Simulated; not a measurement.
# SmRh3B2, a composed functional: a self-consistent calculation at fixed positions

Program: an electronic-structure code (development build), plane waves with its own PAW datasets. The cell is a slab in vacuum. It was generated, and needn't be a real material.

## Input

Lengths are in Å, energies in eV and positions fractional. Keys for the starting density, mixing and convergence are left out.

```yaml
crystal:
  lattice:
    - [3.178666, 0.0, 0.0]
    - [-0.013061, 5.619982, 0.0]
    - [0.0, 0.0, 15.153258]
  atoms:
    - { symbol: Sm, position: [0.988057, 0.586206, 0.280557] }
    - { symbol: Rh, position: [0.544748, 0.077685, 0.26064] }
    - { symbol: Rh, position: [0.568314, 0.370921, 0.114698] }
    - { symbol: Rh, position: [0.529444, 0.824243, 0.118981] }
    - { symbol: B, position: [0.007262, 0.094626, 0.156989] }
    - { symbol: B, position: [0.99951, 0.558471, 0.045002] }
kpoints:
  mp_grid: { grid: [6, 3, 1], shift: [0.0, 0.0, 0.0] }
magnetization:
  spin_polarized: false
scf:
  occupations: { method: fermi_dirac }
  lower_state_search: "off"
hamiltonian:
  pseudopotentials: { kind: paw }
  xc: { exchange: rpbe, correlation: pbe }
basis:
  ecutwfc: 420
```

## Result

- Free energy: -27794.1475 eV per cell, -4632.3579 eV per atom (its zero depends on the PAW datasets)
- Energy extrapolated to zero smearing: -27793.7082 eV per cell
- Valence electrons: 73
- k-points at the start of the run: 10
- Spin: not polarised

Electrons near each atom are the smooth valence density's integral over a sphere (radii in Å: Sm 1.40, Rh 1.40, B 1.15). The spheres may overlap, only waves up to 11 Å⁻¹ are summed, and the values aren't ionic charges.

| Atom | Electrons |
|---|---|
| Sm 1 | 13.72 |
| Rh 2 | 16.24 |
| Rh 3 | 16.45 |
| Rh 4 | 16.28 |
| B 5 | 2.78 |
| B 6 | 2.47 |

Long-wave Fourier components of the smooth valence density, as its integral over the cell times exp(-iG·r), in electrons:

| h k l | d, Å | Re | Im |
|---|---|---|---|
| 0 0 1 | 15.153 | 25.1 | -57.4 |
| 0 0 2 | 7.577 | -24.4 | -27.7 |
| 0 1 0 | 5.620 | -1.64 | 1.68 |
| 0 1 1 | 5.269 | -1.95 | -0.13 |
| 0 1 -1 | 5.269 | -3.19 | 1.97 |
| 0 0 3 | 5.051 | -8.05 | -0.48 |
| 0 1 2 | 4.514 | -5.27 | 2.07 |
| 0 1 -2 | 4.514 | -5.97 | 0.75 |
| 0 0 4 | 3.788 | -5.17 | -16.0 |
| 0 1 3 | 3.757 | -1.10 | 8.12 |
| 0 1 -3 | 3.757 | -6.46 | -5.78 |
| 1 0 0 | 3.179 | -20.1 | 10.6 |
| 0 1 4 | 3.141 | 7.33 | 3.14 |
| 0 1 -4 | 3.141 | 2.69 | -9.08 |

This state isn't known to be the ground state.
